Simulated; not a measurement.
# SnOHo3, r2SCAN: a self-consistent calculation at fixed positions

Program: an electronic-structure code (development build), plane waves with its own PAW datasets. The cell is a known structure type with other elements put in, then strained and with its atoms displaced. It was generated, and needn't be a real material.

## Input

Lengths are in Å, energies in eV and positions fractional. Keys for the starting density, mixing and convergence are left out.

```yaml
crystal:
  lattice:
    - [4.977824, -0.067378, -0.029045]
    - [-0.067378, 4.951813, 0.010775]
    - [-0.029045, 0.010775, 4.920847]
  atoms:
    - { symbol: Sn, position: [0.007811, 0.018455, 0.025182] }
    - { symbol: O, position: [0.468099, 0.494211, 0.500808] }
    - { symbol: Ho, position: [0.013962, 0.515225, 0.441475] }
    - { symbol: Ho, position: [0.470816, 0.04389, 0.516629] }
    - { symbol: Ho, position: [0.46904, 0.490238, 0.010346] }
kpoints:
  mp_grid: { grid: [4, 4, 4], shift: [0.0, 0.5, 0.0] }
magnetization:
  spin_polarized: false
scf:
  occupations: { method: fermi_dirac }
  lower_state_search: standard
hamiltonian:
  pseudopotentials: { kind: paw }
  xc: r2scan
basis:
  ecutwfc: 500
```

## Result

- Free energy: -40596.5787 eV per cell, -8119.3157 eV per atom (its zero depends on the PAW datasets)
- Energy extrapolated to zero smearing: -40596.0147 eV per cell
- Valence electrons: 83
- k-points at the start of the run: 32
- Spin: not polarised

Electrons near each atom are the smooth valence density's integral over a sphere (radii in Å: Sn 1.40, O 0.95, Ho 1.40). The spheres may overlap, only waves up to 11 Å⁻¹ are summed, and the values aren't ionic charges.

| Atom | Electrons |
|---|---|
| Sn 1 | 12.32 |
| O 2 | 5.71 |
| Ho 3 | 19.01 |
| Ho 4 | 19.00 |
| Ho 5 | 18.98 |

Long-wave Fourier components of the smooth valence density, as its integral over the cell times exp(-iG·r), in electrons:

| h k l | d, Å | Re | Im |
|---|---|---|---|
| 1 0 0 | 4.976 | -10.8 | -9.77 |
| 0 1 0 | 4.950 | -12.1 | -5.69 |
| 0 0 1 | 4.921 | -10.3 | -7.36 |
| 1 -1 0 | 3.558 | 0.62 | -3.37 |
| 1 0 -1 | 3.519 | 0.53 | 9.03 |
| 0 1 1 | 3.497 | -0.61 | 7.28 |
| 0 1 -1 | 3.483 | -1.99 | -5.39 |
| 1 0 1 | 3.479 | -0.41 | -5.79 |
| 1 1 0 | 3.463 | -1.23 | 7.51 |
| 1 -1 -1 | 2.899 | 39.9 | 6.05 |
| 1 -1 1 | 2.868 | 41.2 | 8.90 |
| 1 1 -1 | 2.839 | 40.1 | -3.68 |
| 1 1 1 | 2.825 | 41.4 | -1.13 |
| 2 0 0 | 2.488 | 44.0 | 7.56 |

This state isn't known to be the ground state.
